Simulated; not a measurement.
# F6Rh2, r2SCAN: a self-consistent calculation at fixed positions

Program: an electronic-structure code (development build), plane waves with its own PAW datasets. The cell is a slab in vacuum. It was generated, and needn't be a real material.

## Input

Lengths are in Å, energies in eV and positions fractional. Keys for the starting density, mixing and convergence are left out.

```yaml
crystal:
  lattice:
    - [5.129674, 0.0, 0.0]
    - [-2.52124, -4.85784, 0.0]
    - [0.0, 0.0, 14.696803]
  atoms:
    - { symbol: F, position: [0.274321, 0.513256, 0.250537] }
    - { symbol: F, position: [0.355806, 0.681676, 0.068497] }
    - { symbol: F, position: [0.815393, 0.593364, 0.164612] }
    - { symbol: F, position: [0.373532, 0.047759, 0.205368] }
    - { symbol: F, position: [0.914995, 0.135301, 0.116147] }
    - { symbol: F, position: [0.449477, 0.231947, 0.023122] }
    - { symbol: Rh, position: [0.15199, 0.924955, 0.090048] }
    - { symbol: Rh, position: [0.806528, 0.282942, 0.225873] }
kpoints:
  mp_grid: { grid: [4, 4, 1], shift: [0.5, 0.5, 0.0] }
magnetization:
  spin_polarized: false
scf:
  occupations: { method: fermi_dirac }
  lower_state_search: "off"
hamiltonian:
  pseudopotentials: { kind: paw }
  xc: r2scan
basis:
  ecutwfc: 500
```

## Result

- Free energy: -17680.2263 eV per cell, -2210.0283 eV per atom (its zero depends on the PAW datasets)
- Energy extrapolated to zero smearing: -17680.1746 eV per cell
- Valence electrons: 76
- k-points at the start of the run: 8
- Spin: not polarised

Electrons near each atom are the smooth valence density's integral over a sphere (radii in Å: F 0.96, Rh 1.40). The spheres may overlap, only waves up to 11 Å⁻¹ are summed, and the values aren't ionic charges.

| Atom | Electrons |
|---|---|
| F 1 | 6.60 |
| F 2 | 6.59 |
| F 3 | 6.70 |
| F 4 | 6.69 |
| F 5 | 6.68 |
| F 6 | 6.64 |
| Rh 7 | 16.02 |
| Rh 8 | 16.00 |

Long-wave Fourier components of the smooth valence density, as the integral over the cell of the density times exp(-iG·r), in electrons:

| h k l | d, Å | Re | Im |
|---|---|---|---|
| 0 0 1 | 14.697 | 40.3 | -53.3 |
| 0 0 2 | 7.348 | -12.2 | -41.7 |
| 0 0 3 | 4.899 | -15.1 | -4.91 |
| 0 1 0 | 4.858 | 5.74 | -10.4 |
| 0 1 1 | 4.612 | 0.43 | -0.47 |
| 0 1 -1 | 4.612 | 19.5 | -0.03 |
| 1 0 0 | 4.553 | 4.70 | -7.47 |
| 1 -1 0 | 4.519 | -13.1 | -10.7 |
| 1 0 1 | 4.349 | 1.85 | -16.1 |
| 1 0 -1 | 4.349 | 1.16 | -2.89 |
| 1 -1 1 | 4.320 | -4.90 | 1.76 |
| 1 -1 -1 | 4.320 | 2.47 | -24.9 |
| 0 1 2 | 4.052 | 11.8 | 0.47 |
| 0 1 -2 | 4.052 | 8.98 | 21.1 |

This state isn't known to be the ground state.
